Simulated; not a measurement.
# Cs2SbAgCl5Br, r2SCAN: a self-consistent calculation at fixed positions

Program: an electronic-structure code (development build), plane waves with its own PAW datasets. The cell is a crystal's, with a point defect. It was generated, and needn't be a real material.

## Input

Lengths are in Å, energies in eV and positions fractional. Keys for the starting density, mixing and convergence are left out.

```yaml
crystal:
  lattice:
    - [0.005872, 5.539878, 5.529785]
    - [5.528902, 0.004656, 5.531001]
    - [5.531727, 5.543918, 0.001831]
  atoms:
    - { symbol: Cs, position: [0.240448, 0.247855, 0.262476] }
    - { symbol: Cs, position: [0.74112, 0.74621, 0.750783] }
    - { symbol: Sb, position: [0.003903, 0.964824, 0.001648] }
    - { symbol: Ag, position: [0.473891, 0.52689, 0.467681] }
    - { symbol: Cl, position: [0.736819, 0.206621, 0.299877] }
    - { symbol: Cl, position: [0.253209, 0.732811, 0.244412] }
    - { symbol: Cl, position: [0.221802, 0.773689, 0.763167] }
    - { symbol: Br, position: [0.765183, 0.252093, 0.775374] }
    - { symbol: Cl, position: [0.209588, 0.273281, 0.752076] }
    - { symbol: Cl, position: [0.743151, 0.764153, 0.23239] }
kpoints:
  mp_grid: { grid: [3, 3, 3], shift: [0.0, 0.0, 0.0] }
magnetization:
  spin_polarized: false
scf:
  occupations: { method: fermi_dirac }
  lower_state_search: "off"
hamiltonian:
  pseudopotentials: { kind: paw }
  xc: r2scan
total_charge: 1
basis:
  ecutwfc: 500
```

## Result

- Free energy: -33702.5409 eV per cell, -3370.2541 eV per atom (its zero depends on the PAW datasets)
- Energy extrapolated to zero smearing: -33702.5062 eV per cell
- Valence electrons: 93
- k-points at the start of the run: 14
- Spin: not polarised

Electrons near each atom are the smooth valence density's integral over a sphere (radii in Å: Cs 1.40, Sb 1.40, Ag 1.40, Cl 1.28, Br 1.40). The spheres may overlap, only waves up to 11 Å⁻¹ are summed, and the values aren't ionic charges.

| Atom | Electrons |
|---|---|
| Cs 1 | 6.65 |
| Cs 2 | 6.65 |
| Sb 3 | 12.76 |
| Ag 4 | 17.75 |
| Cl 5 | 6.12 |
| Cl 6 | 6.18 |
| Cl 7 | 6.20 |
| Br 8 | 6.05 |
| Cl 9 | 6.11 |
| Cl 10 | 6.16 |

Long-wave Fourier components of the smooth valence density, as its integral over the cell times exp(-iG·r), in electrons:

| h k l | d, Å | Re | Im |
|---|---|---|---|
| 1 1 1 | 6.393 | -0.60 | -1.66 |
| 0 0 1 | 6.390 | -3.95 | -3.64 |
| 0 1 0 | 6.386 | -2.97 | 5.84 |
| 1 0 0 | 6.384 | -1.78 | -3.05 |
| 1 0 1 | 5.540 | 26.7 | 8.09 |
| 1 1 0 | 5.529 | 26.7 | 3.10 |
| 0 1 1 | 5.527 | 27.0 | 4.06 |
| 1 1 2 | 3.916 | 24.4 | 11.6 |
| 2 1 1 | 3.914 | 24.5 | 7.78 |
| 0 1 -1 | 3.913 | 23.2 | 0.47 |
| 1 2 1 | 3.910 | 23.2 | 4.82 |
| 1 -1 0 | 3.910 | 24.0 | 5.43 |
| 1 0 -1 | 3.908 | 24.7 | -3.79 |
| 2 1 2 | 3.341 | -5.39 | -4.64 |

This state isn't known to be the ground state.
